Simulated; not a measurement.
# Ge4Ca2Al4, a composed functional: a self-consistent calculation at fixed positions

Program: an electronic-structure code (development build), plane waves with its own PAW datasets. The cell is a known structure type with other elements put in, at an estimated volume. It was generated, and needn't be a real material.

## Input

Lengths are in Å, energies in eV and positions fractional. Keys for the starting density, mixing and convergence are left out.

```yaml
crystal:
  lattice:
    - [4.195545, 0.0, 0.0]
    - [0.0, 4.195545, 0.0]
    - [0.0, 0.0, 10.353185]
  atoms:
    - { symbol: Ge, position: [0.25, 0.25, 0.368] }
    - { symbol: Ge, position: [0.75, 0.75, 0.632] }
    - { symbol: Ca, position: [0.25, 0.25, 0.749] }
    - { symbol: Ca, position: [0.75, 0.75, 0.251] }
    - { symbol: Al, position: [0.25, 0.25, 0.108] }
    - { symbol: Al, position: [0.75, 0.75, 0.892] }
    - { symbol: Ge, position: [0.75, 0.25, 0.0] }
    - { symbol: Ge, position: [0.25, 0.75, 0.0] }
    - { symbol: Al, position: [0.75, 0.25, 0.5] }
    - { symbol: Al, position: [0.25, 0.75, 0.5] }
kpoints:
  mp_grid: { grid: [4, 4, 2], shift: [0.0, 0.0, 0.0] }
magnetization:
  spin_polarized: false
scf:
  occupations: { method: fermi_dirac, width: 0.084 }
  lower_state_search: "off"
hamiltonian:
  pseudopotentials: { kind: paw }
  xc: { exchange: rpbe, correlation: none }
basis:
  ecutwfc: 420
```

## Result

- Free energy: -22734.3532 eV per cell, -2273.4353 eV per atom (its zero depends on the PAW datasets)
- Energy extrapolated to zero smearing: -22734.3025 eV per cell
- Valence electrons: 88
- k-points at the start of the run: 12
- Spin: not polarised

Electrons near each atom are the smooth valence density's integral over a sphere (radii in Å: Ge 1.40, Ca 1.40, Al 1.40). The spheres may overlap, only waves up to 11 Å⁻¹ are summed, and the values aren't ionic charges.

| Atom | Electrons |
|---|---|
| Ge 1 | 13.33 |
| Ge 2 | 13.33 |
| Ca 3 | 8.46 |
| Ca 4 | 8.46 |
| Al 5 | 2.59 |
| Al 6 | 2.59 |
| Ge 7 | 13.48 |
| Ge 8 | 13.48 |
| Al 9 | 2.38 |
| Al 10 | 2.38 |

Long-wave Fourier components of the smooth valence density, as its integral over the cell times exp(-iG·r), in electrons:

| h k l | d, Å | Re | Im |
|---|---|---|---|
| 0 0 1 | 10.353 | 7.48 | 0.00 |
| 0 0 2 | 5.177 | 10.8 | 0.00 |
| 0 1 1 | 3.888 | -4.31 | 0.00 |
| 0 1 -1 | 3.888 | 4.31 | 0.00 |
| 1 0 1 | 3.888 | -4.31 | 0.00 |
| 1 0 -1 | 3.888 | 4.31 | 0.00 |
| 0 0 3 | 3.451 | 35.5 | 0.00 |
| 0 1 2 | 3.259 | 18.7 | 0.00 |
| 0 1 -2 | 3.259 | -18.7 | 0.00 |
| 1 0 2 | 3.259 | 18.7 | 0.00 |
| 1 0 -2 | 3.259 | -18.7 | 0.00 |
| 1 1 0 | 2.967 | -11.0 | 0.00 |
| 1 -1 0 | 2.967 | 11.0 | 0.00 |
| 1 1 1 | 2.852 | 30.3 | 0.00 |

This state isn't known to be the ground state.
